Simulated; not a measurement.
# FeF3, LDA +U: a self-consistent calculation at fixed positions

Program: an electronic-structure code (development build), plane waves with its own PAW datasets. The cell is a known structure type with other elements put in, at an estimated volume. It was generated, and needn't be a real material.

## Input

Lengths are in Å, energies in eV and positions fractional. Keys for the starting density, mixing and convergence are left out.

```yaml
crystal:
  lattice:
    - [3.83493714, 0.0, 0.0]
    - [0.0, 3.83493714, 0.0]
    - [0.0, 0.0, 3.83493714]
  atoms:
    - { symbol: Fe, position: [0.0, 0.0, 0.0], spin: -1.0 }
    - { symbol: F, position: [0.5, 0.0, 0.0], spin: 0.6 }
    - { symbol: F, position: [0.0, 0.5, 0.0], spin: 0.6 }
    - { symbol: F, position: [0.0, 0.0, 0.5], spin: 0.6 }
kpoints:
  mp_grid: { grid: [5, 5, 5], shift: [0.0, 0.0, 0.0] }
magnetization:
  spin_polarized: true
scf:
  occupations: { method: fermi_dirac, width: 0.036 }
hamiltonian:
  pseudopotentials: { kind: paw }
  xc: lda
  hubbard:
    projectors: all-electron-ortho-atomic
    sites: [{ species: Fe, l: d, u_eff: 6.45 }]
basis:
  ecutwfc: 420
```

## Result

- Free energy: -6798.6982 eV per cell, -1699.6745 eV per atom (its zero depends on the PAW datasets)
- Energy extrapolated to zero smearing: -6798.6982 eV per cell
- Valence electrons: 37
- k-points at the start of the run: 10
- Spin: collinear
- Total spin moment of the cell: about -5.0 μB

Electrons near each atom are the smooth valence density's integral over a sphere (radii in Å: Fe 1.40, F 0.96). The spheres may overlap, only waves up to 11 Å⁻¹ are summed, and the values aren't ionic charges. The spin moments are the program's own, from other spheres that don't overlap.

| Atom | Electrons | Spin moment, μB |
|---|---|---|
| Fe 1 | 16.04 | -4.09 |
| F 2 | 6.75 | -0.15 |
| F 3 | 6.75 | -0.15 |
| F 4 | 6.75 | -0.15 |

Eigenvalues of the Hubbard occupation matrices (spin up; spin down):

- Fe 1 3d: 0.08 0.08 0.08 0.17 0.17; 0.99 0.99 0.99 0.99 0.99

Long-wave Fourier components of the smooth valence density, as its integral over the cell times exp(-iG·r), in electrons:

| h k l | d, Å | Re | Im |
|---|---|---|---|
| 0 0 1 | 3.835 | 18.3 | 0.00 |
| 0 1 0 | 3.835 | 18.3 | 0.00 |
| 1 0 0 | 3.835 | 18.3 | 0.00 |
| 0 1 1 | 2.712 | 5.21 | 0.00 |
| 0 1 -1 | 2.712 | 5.21 | 0.00 |
| 1 0 1 | 2.712 | 5.21 | 0.00 |
| 1 0 -1 | 2.712 | 5.21 | 0.00 |
| 1 1 0 | 2.712 | 5.21 | 0.00 |
| 1 -1 0 | 2.712 | 5.21 | 0.00 |
| 1 1 1 | 2.214 | -4.16 | 0.00 |
| 1 1 -1 | 2.214 | -4.16 | 0.00 |
| 1 -1 1 | 2.214 | -4.16 | 0.00 |
| 1 -1 -1 | 2.214 | -4.16 | 0.00 |
| 0 0 2 | 1.917 | 19.4 | 0.00 |

This state isn't known to be the ground state.
